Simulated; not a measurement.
# H4Ce8N4, PBE: a self-consistent calculation at fixed positions

Program: an electronic-structure code (development build), plane waves with its own PAW datasets. The cell is a known structure type with other elements put in, at an estimated volume. It was generated, and needn't be a real material.

## Input

Lengths are in Å, energies in eV and positions fractional. Keys for the starting density, mixing and convergence are left out.

```yaml
crystal:
  lattice:
    - [0.0, 5.306475, 5.306475]
    - [5.306475, 0.0, 5.306475]
    - [5.306475, 5.306475, 0.0]
  atoms:
    - { symbol: H, position: [0.0, 0.0, 0.0] }
    - { symbol: H, position: [0.5, 0.0, 0.0] }
    - { symbol: H, position: [0.0, 0.0, 0.5] }
    - { symbol: H, position: [0.0, 0.5, 0.0] }
    - { symbol: Ce, position: [0.25, 0.25, 0.25] }
    - { symbol: Ce, position: [0.25, 0.75, 0.75] }
    - { symbol: Ce, position: [0.25, 0.25, 0.75] }
    - { symbol: Ce, position: [0.75, 0.25, 0.75] }
    - { symbol: Ce, position: [0.75, 0.25, 0.25] }
    - { symbol: Ce, position: [0.75, 0.75, 0.75] }
    - { symbol: Ce, position: [0.25, 0.75, 0.25] }
    - { symbol: Ce, position: [0.75, 0.75, 0.25] }
    - { symbol: "N", position: [0.5, 0.5, 0.5] }
    - { symbol: "N", position: [0.0, 0.5, 0.5] }
    - { symbol: "N", position: [0.5, 0.5, 0.0] }
    - { symbol: "N", position: [0.5, 0.0, 0.5] }
kpoints:
  mp_grid: { grid: [3, 3, 3], shift: [0.0, 0.0, 0.0] }
magnetization:
  spin_polarized: false
scf:
  occupations: { method: fermi_dirac }
  lower_state_search: "off"
hamiltonian:
  pseudopotentials: { kind: paw }
  xc: pbe
basis:
  ecutwfc: 420
```

## Result

- Free energy: -54216.7678 eV per cell, -3388.5480 eV per atom (its zero depends on the PAW datasets)
- Energy extrapolated to zero smearing: -54216.0037 eV per cell
- Valence electrons: 120
- k-points at the start of the run: 4
- Spin: not polarised

Electrons near each atom are the smooth valence density's integral over a sphere (radii in Å: H 0.66, Ce 1.40, N 1.02). The spheres may overlap, only waves up to 11 Å⁻¹ are summed, and the values aren't ionic charges.

| Atom | Electrons |
|---|---|
| H 1 | 0.62 |
| H 2 | 0.62 |
| H 3 | 0.62 |
| H 4 | 0.62 |
| Ce 5 | 9.32 |
| Ce 6 | 9.32 |
| Ce 7 | 9.32 |
| Ce 8 | 9.32 |
| Ce 9 | 9.32 |
| Ce 10 | 9.32 |
| Ce 11 | 9.32 |
| Ce 12 | 9.32 |
| N 13 | 4.64 |
| N 14 | 4.64 |
| N 15 | 4.64 |
| N 16 | 4.64 |

Long-wave Fourier components of the smooth valence density, as its integral over the cell times exp(-iG·r), in electrons:

| h k l | d, Å | Re | Im |
|---|---|---|---|
| 0 1 0 | 6.127 | -7.49 | 0.00 |
| 1 0 0 | 6.127 | -7.49 | 0.00 |
| 0 0 1 | 6.127 | -7.49 | 0.00 |
| 1 1 1 | 6.127 | 7.49 | 0.00 |
| 0 2 1 | 3.200 | -5.88 | 0.00 |
| 1 -1 1 | 3.200 | 5.88 | 0.00 |
| 1 -1 -1 | 3.200 | 5.88 | 0.00 |
| 2 0 1 | 3.200 | -5.88 | 0.00 |
| 2 2 1 | 3.200 | -5.88 | 0.00 |
| 1 1 -1 | 3.200 | 5.88 | 0.00 |
| 1 2 0 | 3.200 | -5.88 | 0.00 |
| 1 2 2 | 3.200 | -5.88 | 0.00 |
| 2 1 0 | 3.200 | -5.88 | 0.00 |
| 2 1 2 | 3.200 | -5.88 | 0.00 |

This state isn't known to be the ground state.
